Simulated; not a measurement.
# LaB6, PBE: a self-consistent calculation at fixed positions

Program: an electronic-structure code (development build), plane waves with its own PAW datasets. The cell is strained, with displaced atoms. It was generated, and needn't be a real material.

## Input

Lengths are in Å, energies in eV and positions fractional. Keys for the starting density, mixing and convergence are left out.

```yaml
crystal:
  lattice:
    - [4.166873, -0.04104, -0.013399]
    - [-0.04104, 4.172264, -0.042223]
    - [-0.013399, -0.042223, 4.14452]
  atoms:
    - { symbol: La, position: [0.001278, 0.004119, 0.997423] }
    - { symbol: B, position: [0.497667, 0.490618, 0.20413] }
    - { symbol: B, position: [0.499111, 0.501905, 0.800133] }
    - { symbol: B, position: [0.205759, 0.49175, 0.509108] }
    - { symbol: B, position: [0.792521, 0.499963, 0.497811] }
    - { symbol: B, position: [0.495451, 0.19992, 0.500739] }
    - { symbol: B, position: [0.500752, 0.804917, 0.485593] }
kpoints:
  mp_grid: { grid: [4, 4, 4], shift: [0.5, 0.5, 0.0] }
magnetization:
  spin_polarized: false
scf:
  occupations: { method: fermi_dirac, width: 0.1018 }
  lower_state_search: "off"
hamiltonian:
  pseudopotentials: { kind: paw }
  xc: pbe
basis:
  ecutwfc: 420
```

## Result

- Free energy: -7189.3601 eV per cell, -1027.0514 eV per atom (its zero depends on the PAW datasets)
- Energy extrapolated to zero smearing: -7189.3357 eV per cell
- Valence electrons: 29
- k-points at the start of the run: 32
- Spin: not polarised

Electrons near each atom are the smooth valence density's integral over a sphere (radii in Å: La 1.40, B 1.15). The spheres may overlap, only waves up to 11 Å⁻¹ are summed, and the values aren't ionic charges.

| Atom | Electrons |
|---|---|
| La 1 | 8.20 |
| B 2 | 3.63 |
| B 3 | 3.57 |
| B 4 | 3.57 |
| B 5 | 3.56 |
| B 6 | 3.65 |
| B 7 | 3.53 |

Long-wave Fourier components of the smooth valence density, as its integral over the cell times exp(-iG·r), in electrons:

| h k l | d, Å | Re | Im |
|---|---|---|---|
| 0 1 0 | 4.171 | -0.66 | -0.40 |
| 1 0 0 | 4.166 | -0.87 | -0.14 |
| 0 0 1 | 4.144 | -0.76 | 0.00 |
| 1 -1 0 | 2.977 | 5.18 | 0.01 |
| 0 1 -1 | 2.970 | 4.91 | 0.01 |
| 1 0 -1 | 2.948 | 4.95 | -0.24 |
| 1 0 1 | 2.928 | 5.05 | 0.21 |
| 1 1 0 | 2.919 | 4.76 | -0.05 |
| 0 1 1 | 2.910 | 4.78 | -0.05 |
| 1 -1 1 | 2.429 | 4.27 | 0.11 |
| 1 1 -1 | 2.408 | 4.46 | -0.11 |
| 1 -1 -1 | 2.407 | 4.24 | 0.01 |
| 1 1 1 | 2.365 | 4.07 | -0.02 |
| 0 2 0 | 2.086 | 3.21 | 0.08 |

This state isn't known to be the ground state.
